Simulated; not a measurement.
# Cu2N2, PBE +U: a self-consistent calculation at fixed positions

Program: an electronic-structure code (development build), plane waves with its own PAW datasets. The cell is a known structure type with other elements put in, at an estimated volume. It was generated, and needn't be a real material.

## Input

Lengths are in Å, energies in eV and positions fractional. Keys for the starting density, mixing and convergence are left out.

```yaml
crystal:
  lattice:
    - [4.08710262, 2.04355131, 2.04355131]
    - [2.04355131, 4.08710262, 2.04355131]
    - [2.04355131, 2.04355131, 4.08710262]
  atoms:
    - { symbol: Cu, position: [0.0, 0.0, 0.0], spin: 2.0 }
    - { symbol: Cu, position: [0.5, 0.5, 0.5], spin: 2.0 }
    - { symbol: "N", position: [0.25, 0.25, 0.25] }
    - { symbol: "N", position: [0.75, 0.75, 0.75] }
kpoints:
  mp_grid: { grid: [7, 7, 7], shift: [0.5, 0.5, 0.5] }
magnetization:
  spin_polarized: true
scf:
  occupations: { method: fermi_dirac, width: 0.0648 }
hamiltonian:
  pseudopotentials: { kind: paw }
  xc: pbe
  hubbard:
    projectors: all-electron-ortho-atomic
    sites: [{ species: Cu, l: d, u_eff: 1.51 }]
basis:
  ecutwfc: 420
```

## Result

- Free energy: -14013.2467 eV per cell, -3503.3117 eV per atom (its zero depends on the PAW datasets)
- Energy extrapolated to zero smearing: -14013.2319 eV per cell
- Valence electrons: 48
- k-points at the start of the run: 44
- Spin: collinear, with every site's spin moment under 0.01 μB

Electrons near each atom are the smooth valence density's integral over a sphere (radii in Å: Cu 1.40, N 1.02). The spheres may overlap, only waves up to 11 Å⁻¹ are summed, and the values aren't ionic charges.

| Atom | Electrons |
|---|---|
| Cu 1 | 19.34 |
| Cu 2 | 19.34 |
| N 3 | 4.86 |
| N 4 | 4.86 |

Long-wave Fourier components of the smooth valence density, as its integral over the cell times exp(-iG·r), in electrons:

| h k l | d, Å | Re | Im |
|---|---|---|---|
| 0 1 1 | 2.360 | 20.3 | 0.00 |
| 1 0 1 | 2.360 | 20.3 | 0.00 |
| 2 2 2 | 2.360 | 20.3 | 0.00 |
| 1 1 0 | 2.360 | 20.3 | 0.00 |
| 1 1 2 | 2.044 | 27.3 | 0.00 |
| 1 2 1 | 2.044 | 27.3 | 0.00 |
| 2 1 1 | 2.044 | 27.3 | 0.00 |
| 0 1 -1 | 1.445 | 18.2 | 0.00 |
| 1 0 -1 | 1.445 | 18.2 | 0.00 |
| 1 -1 0 | 1.445 | 18.2 | 0.00 |
| 2 3 3 | 1.445 | 18.2 | 0.00 |
| 3 2 3 | 1.445 | 18.2 | 0.00 |
| 3 3 2 | 1.445 | 18.2 | 0.00 |
| 0 0 2 | 1.232 | 12.0 | 0.00 |

This state isn't known to be the ground state.
